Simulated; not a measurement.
# Ga2Sb2P, PBE: a self-consistent calculation at fixed positions

Program: an electronic-structure code (development build), plane waves with its own PAW datasets. The cell is a crystal's, with a point defect. It was generated, and needn't be a real material.

## Input

Lengths are in Å, energies in eV and positions fractional. Keys for the starting density, mixing and convergence are left out.

```yaml
crystal:
  lattice:
    - [-3.089233, -0.007417, 3.088932]
    - [3.100273, -0.019786, 3.099972]
    - [-0.012369, 6.159379, -0.027203]
  atoms:
    - { symbol: Ga, position: [0.983904, 0.988575, 0.014502] }
    - { symbol: Ga, position: [0.489022, 0.524891, 0.511365] }
    - { symbol: Sb, position: [0.023772, 0.976084, 0.519642] }
    - { symbol: Sb, position: [0.497651, 0.504497, 0.97553] }
    - { symbol: P, position: [0.520251, 0.944208, 0.276725] }
kpoints:
  mp_grid: { grid: [4, 4, 3], shift: [0.0, 0.0, 0.0] }
magnetization:
  spin_polarized: false
scf:
  occupations: { method: fermi_dirac }
  lower_state_search: "off"
hamiltonian:
  pseudopotentials: { kind: paw }
  xc: pbe
basis:
  ecutwfc: 420
```

## Result

- Free energy: -21289.1168 eV per cell, -4257.8234 eV per atom (its zero depends on the PAW datasets)
- Energy extrapolated to zero smearing: -21289.0738 eV per cell
- Valence electrons: 61
- k-points at the start of the run: 26
- Spin: not polarised

Electrons near each atom are the smooth valence density's integral over a sphere (radii in Å: Ga 1.40, Sb 1.40, P 1.39). The spheres may overlap, only waves up to 11 Å⁻¹ are summed, and the values aren't ionic charges.

| Atom | Electrons |
|---|---|
| Ga 1 | 11.87 |
| Ga 2 | 12.02 |
| Sb 3 | 13.08 |
| Sb 4 | 13.03 |
| P 5 | 4.60 |

Long-wave Fourier components of the smooth valence density, as its integral over the cell times exp(-iG·r), in electrons:

| h k l | d, Å | Re | Im |
|---|---|---|---|
| 0 0 1 | 6.159 | -0.71 | -0.48 |
| 0 1 0 | 4.384 | 2.80 | 5.49 |
| 1 0 0 | 4.369 | -3.17 | -1.13 |
| 0 1 -1 | 3.587 | -1.24 | 1.98 |
| 1 0 -1 | 3.569 | -0.49 | 2.51 |
| 1 0 1 | 3.558 | 0.82 | 3.42 |
| 0 1 1 | 3.557 | -0.14 | -6.31 |
| 1 -1 0 | 3.095 | 34.2 | 0.92 |
| 1 1 0 | 3.094 | 34.5 | 0.23 |
| 0 0 2 | 3.080 | 33.8 | -1.85 |
| 1 1 -1 | 2.775 | 0.20 | -1.35 |
| 1 -1 1 | 2.770 | 1.53 | 4.27 |
| 1 -1 -1 | 2.761 | -0.08 | -2.34 |
| 1 1 1 | 2.755 | -0.05 | 5.68 |

This state isn't known to be the ground state.
